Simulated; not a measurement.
# Hf2F2Ge2, revPBE: a self-consistent calculation at fixed positions

Program: an electronic-structure code (development build), plane waves with its own PAW datasets. The cell is a known structure type with other elements put in, at an estimated volume. It was generated, and needn't be a real material.

## Input

Lengths are in Å, energies in eV and positions fractional. Keys for the starting density, mixing and convergence are left out.

```yaml
crystal:
  lattice:
    - [3.406911, 0.0, 0.0]
    - [0.0, 3.406911, 0.0]
    - [0.0, 0.0, 7.48288]
  atoms:
    - { symbol: Hf, position: [0.0, 0.5, 0.241] }
    - { symbol: Hf, position: [0.5, 0.0, 0.759] }
    - { symbol: F, position: [0.0, 0.5, 0.62] }
    - { symbol: F, position: [0.5, 0.0, 0.38] }
    - { symbol: Ge, position: [0.0, 0.0, 0.0] }
    - { symbol: Ge, position: [0.5, 0.5, 0.0] }
kpoints:
  mp_grid: { grid: [5, 5, 3], shift: [0.5, 0.5, 0.5] }
magnetization:
  spin_polarized: false
scf:
  occupations: { method: fermi_dirac }
  lower_state_search: "off"
hamiltonian:
  pseudopotentials: { kind: paw }
  xc: revpbe
basis:
  ecutwfc: 420
```

## Result

- Free energy: -41676.4805 eV per cell, -6946.0801 eV per atom (its zero depends on the PAW datasets)
- Energy extrapolated to zero smearing: -41676.4411 eV per cell
- Valence electrons: 94
- k-points at the start of the run: 12
- Spin: not polarised

Electrons near each atom are the smooth valence density's integral over a sphere (radii in Å: Hf 1.40, F 0.96, Ge 1.40). The spheres may overlap, only waves up to 11 Å⁻¹ are summed, and the values aren't ionic charges.

| Atom | Electrons |
|---|---|
| Hf 1 | 24.35 |
| Hf 2 | 24.35 |
| F 3 | 6.66 |
| F 4 | 6.66 |
| Ge 5 | 14.16 |
| Ge 6 | 14.16 |

Long-wave Fourier components of the smooth valence density, as its integral over the cell times exp(-iG·r), in electrons:

| h k l | d, Å | Re | Im |
|---|---|---|---|
| 0 0 1 | 7.483 | 19.2 | 0.00 |
| 0 0 2 | 3.741 | -16.6 | 0.00 |
| 0 1 1 | 3.101 | 0.00 | 28.0 |
| 0 1 -1 | 3.101 | 0.00 | -28.0 |
| 1 0 1 | 3.101 | 0.00 | -28.0 |
| 1 0 -1 | 3.101 | 0.00 | 28.0 |
| 0 1 2 | 2.519 | 0.00 | 13.5 |
| 0 1 -2 | 2.519 | 0.00 | -13.5 |
| 1 0 2 | 2.519 | 0.00 | -13.5 |
| 1 0 -2 | 2.519 | 0.00 | 13.5 |
| 0 0 3 | 2.494 | 17.8 | 0.00 |
| 1 1 0 | 2.409 | -22.0 | 0.00 |
| 1 -1 0 | 2.409 | -22.0 | 0.00 |
| 1 1 1 | 2.293 | 21.4 | 0.00 |

This state isn't known to be the ground state.
